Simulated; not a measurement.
# Mg2In2, a composed functional: a self-consistent calculation at fixed positions

Program: an electronic-structure code (development build), plane waves with its own PAW datasets. The cell is a known structure type with other elements put in, at an estimated volume, with no exact symmetry. It was generated, and needn't be a real material.

## Input

Lengths are in Å, energies in eV and positions fractional. Keys for the starting density, mixing and convergence are left out.

```yaml
crystal:
  lattice:
    - [4.55012459, -0.00931325, 0.13440828]
    - [-0.00931325, 4.77485474, 0.07337448]
    - [0.12889093, 0.07036217, 4.40997708]
  atoms:
    - { symbol: Mg, position: [0.894194, 0.500677, 0.467051] }
    - { symbol: Mg, position: [0.585585, 0.992962, 0.523078] }
    - { symbol: In, position: [0.015109, 0.994082, 0.075045] }
    - { symbol: In, position: [0.602285, 0.423294, 0.014096] }
kpoints:
  mp_grid: { grid: [4, 4, 4], shift: [0.5, 0.5, 0.0] }
magnetization:
  spin_polarized: false
scf:
  occupations: { method: fermi_dirac }
  lower_state_search: "off"
hamiltonian:
  pseudopotentials: { kind: paw }
  xc: { exchange: { rpbe: 0.54, b88: 0.46 }, correlation: pbe }
basis:
  ecutwfc: 420
```

## Result

- Free energy: -15074.0497 eV per cell, -3768.5124 eV per atom (its zero depends on the PAW datasets)
- Energy extrapolated to zero smearing: -15074.0271 eV per cell
- Valence electrons: 46
- k-points at the start of the run: 32
- Spin: not polarised

Electrons near each atom are the smooth valence density's integral over a sphere (radii in Å: Mg 1.40, In 1.40). The spheres may overlap, only waves up to 11 Å⁻¹ are summed, and the values aren't ionic charges.

| Atom | Electrons |
|---|---|
| Mg 1 | 9.09 |
| Mg 2 | 8.94 |
| In 3 | 11.52 |
| In 4 | 11.60 |

Long-wave Fourier components of the smooth valence density, as the integral over the cell of the density times exp(-iG·r), in electrons:

| h k l | d, Å | Re | Im |
|---|---|---|---|
| 0 1 0 | 4.773 | 1.14 | -3.95 |
| 1 0 0 | 4.544 | 1.34 | 14.4 |
| 0 0 1 | 4.403 | 2.42 | -5.85 |
| 1 -1 0 | 3.300 | -0.20 | -9.05 |
| 0 1 1 | 3.288 | -0.25 | -4.34 |
| 1 1 0 | 3.282 | 4.00 | -2.81 |
| 1 0 1 | 3.259 | 1.82 | -9.22 |
| 0 1 -1 | 3.187 | 0.20 | -3.29 |
| 1 0 -1 | 3.073 | 0.78 | 0.93 |
| 1 1 1 | 2.716 | 22.3 | -4.05 |
| 1 -1 1 | 2.667 | 17.1 | -9.36 |
| 1 -1 -1 | 2.615 | 21.4 | -3.29 |
| 1 1 -1 | 2.554 | 24.2 | 2.71 |
| 0 2 0 | 2.386 | 21.9 | 5.82 |

This state isn't known to be the ground state.
